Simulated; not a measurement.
# Sn2NdNi2, PBE +U: a self-consistent calculation at fixed positions

Program: an electronic-structure code (development build), plane waves with its own PAW datasets. The cell matches entry 1539403 of the Crystallography Open Database, at 1.045 times its volume per atom.

## Input

Lengths are in Å, energies in eV and positions fractional. Keys for the starting density, mixing and convergence are left out.

```yaml
crystal:
  lattice:
    - [-2.23804183, 2.23804183, 5.13465956]
    - [2.23804183, -2.23804183, 5.13465956]
    - [2.23804183, 2.23804183, -5.13465956]
  atoms:
    - { symbol: Sn, position: [0.38, 0.38, 0.0] }
    - { symbol: Sn, position: [0.62, 0.62, 0.0] }
    - { symbol: Nd, position: [0.0, 0.0, 0.0], spin: 3.0 }
    - { symbol: Ni, position: [0.75, 0.25, 0.5], spin: 2.0 }
    - { symbol: Ni, position: [0.25, 0.75, 0.5], spin: 2.0 }
kpoints:
  mp_grid: { grid: [5, 5, 6], shift: [0.0, 0.0, 0.0] }
magnetization:
  spin_polarized: true
scf:
  occupations: { method: fermi_dirac }
hamiltonian:
  pseudopotentials: { kind: paw }
  xc: pbe
  hubbard:
    projectors: all-electron-ortho-atomic
    sites:
      - { species: Nd, l: f, u_eff: 2.73 }
      - { species: Ni, l: d, u_eff: 2.09 }
basis:
  ecutwfc: 420
```

## Result

- Free energy: -31058.0918 eV per cell, -6211.6184 eV per atom (its zero depends on the PAW datasets)
- Energy extrapolated to zero smearing: -31058.0237 eV per cell
- Valence electrons: 78
- k-points at the start of the run: 48
- Spin: collinear
- Total spin moment of the cell: about 3.3 μB

Electrons near each atom are the smooth valence density's integral over a sphere (radii in Å: Sn 1.40, Nd 1.40, Ni 1.38). The spheres may overlap, only waves up to 11 Å⁻¹ are summed, and the values aren't ionic charges. The spin moments are the program's own, from other spheres that don't overlap.

| Atom | Electrons | Spin moment, μB |
|---|---|---|
| Sn 1 | 12.60 | -0.01 |
| Sn 2 | 12.60 | -0.01 |
| Nd 3 | 11.37 | 3.19 |
| Ni 4 | 17.60 | 0.00 |
| Ni 5 | 17.60 | 0.00 |

Long-wave Fourier components of the smooth valence density, as its integral over the cell times exp(-iG·r), in electrons:

| h k l | d, Å | Re | Im |
|---|---|---|---|
| 1 1 -1 | 5.135 | -20.8 | 0.00 |
| 0 1 0 | 4.103 | -5.95 | 0.00 |
| 0 1 -1 | 4.103 | -5.95 | 0.00 |
| 1 0 0 | 4.103 | -5.95 | 0.00 |
| 1 0 -1 | 4.103 | -5.95 | 0.00 |
| 0 0 1 | 3.165 | -4.10 | 0.00 |
| 1 -1 0 | 3.165 | -4.09 | 0.00 |
| 1 2 -2 | 2.719 | 15.1 | 0.00 |
| 1 2 -1 | 2.719 | 15.1 | 0.00 |
| 2 1 -2 | 2.719 | 15.1 | 0.00 |
| 2 1 -1 | 2.719 | 15.1 | 0.00 |
| 0 2 -1 | 2.694 | 32.4 | 0.00 |
| 1 1 0 | 2.694 | 32.4 | 0.00 |
| 1 1 -2 | 2.694 | 32.4 | 0.00 |

This state isn't known to be the ground state. An open f shell has many self-consistent states, and a run often ends in a higher one.
